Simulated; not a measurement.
# Mo2O7SrLi2, PBE: a self-consistent calculation at fixed positions

Program: an electronic-structure code (development build), plane waves with its own PAW datasets. The cell is a known structure type with other elements put in, at an estimated volume. It was generated, and needn't be a real material.

## Input

Lengths are in Å, energies in eV and positions fractional. Keys for the starting density, mixing and convergence are left out.

```yaml
crystal:
  lattice:
    - [0.0, 3.884197, 0.0]
    - [3.884197, 0.0, 0.0]
    - [1.942098, 1.942098, -8.948629]
  atoms:
    - { symbol: Mo, position: [0.38532, 0.38532, 0.22936] }
    - { symbol: Mo, position: [0.61468, 0.61468, 0.77064] }
    - { symbol: O, position: [0.2817, 0.2817, 0.4366] }
    - { symbol: O, position: [0.7183, 0.7183, 0.5634] }
    - { symbol: O, position: [0.6014, 0.1014, 0.7972] }
    - { symbol: O, position: [0.1014, 0.6014, 0.7972] }
    - { symbol: O, position: [0.3986, 0.8986, 0.2028] }
    - { symbol: O, position: [0.8986, 0.3986, 0.2028] }
    - { symbol: Sr, position: [0.0, 0.0, 0.0] }
    - { symbol: O, position: [0.5, 0.5, 0.0] }
    - { symbol: Li, position: [0.75, 0.25, 0.5] }
    - { symbol: Li, position: [0.25, 0.75, 0.5] }
kpoints:
  mp_grid: { grid: [5, 5, 2], shift: [0.0, 0.0, 0.0] }
magnetization:
  spin_polarized: false
scf:
  occupations: { method: fermi_dirac, width: 0.1412 }
  lower_state_search: "off"
hamiltonian:
  pseudopotentials: { kind: paw }
  xc: pbe
basis:
  ecutwfc: 420
```

## Result

- Free energy: -17847.0997 eV per cell, -1487.2583 eV per atom (its zero depends on the PAW datasets)
- Energy extrapolated to zero smearing: -17846.9531 eV per cell
- Valence electrons: 86
- k-points at the start of the run: 18
- Spin: not polarised

Electrons near each atom are the smooth valence density's integral over a sphere (radii in Å: Mo 1.40, O 0.95, Sr 1.40, Li 1.40). The spheres may overlap, only waves up to 11 Å⁻¹ are summed, and the values aren't ionic charges.

| Atom | Electrons |
|---|---|
| Mo 1 | 13.56 |
| Mo 2 | 13.56 |
| O 3 | 5.76 |
| O 4 | 5.76 |
| O 5 | 5.77 |
| O 6 | 5.77 |
| O 7 | 5.77 |
| O 8 | 5.77 |
| Sr 9 | 8.10 |
| O 10 | 5.74 |
| Li 11 | 3.35 |
| Li 12 | 3.35 |

Long-wave Fourier components of the smooth valence density, as its integral over the cell times exp(-iG·r), in electrons:

| h k l | d, Å | Re | Im |
|---|---|---|---|
| 0 0 1 | 8.949 | 8.65 | 0.00 |
| 0 0 2 | 4.474 | -13.3 | 0.00 |
| 0 1 1 | 3.796 | -14.9 | 0.00 |
| 1 0 1 | 3.796 | -14.9 | 0.00 |
| 0 1 0 | 3.796 | -14.9 | 0.00 |
| 1 0 0 | 3.796 | -14.9 | 0.00 |
| 0 1 2 | 3.255 | 14.7 | 0.00 |
| 0 1 -1 | 3.255 | 14.7 | 0.00 |
| 1 0 -1 | 3.255 | 14.7 | 0.00 |
| 1 0 2 | 3.255 | 14.7 | 0.00 |
| 0 0 3 | 2.983 | -17.5 | 0.00 |
| 1 1 1 | 2.747 | 10.1 | 0.00 |
| 1 -1 0 | 2.747 | 10.1 | 0.00 |
| 0 1 3 | 2.632 | 4.56 | 0.00 |

This state isn't known to be the ground state.
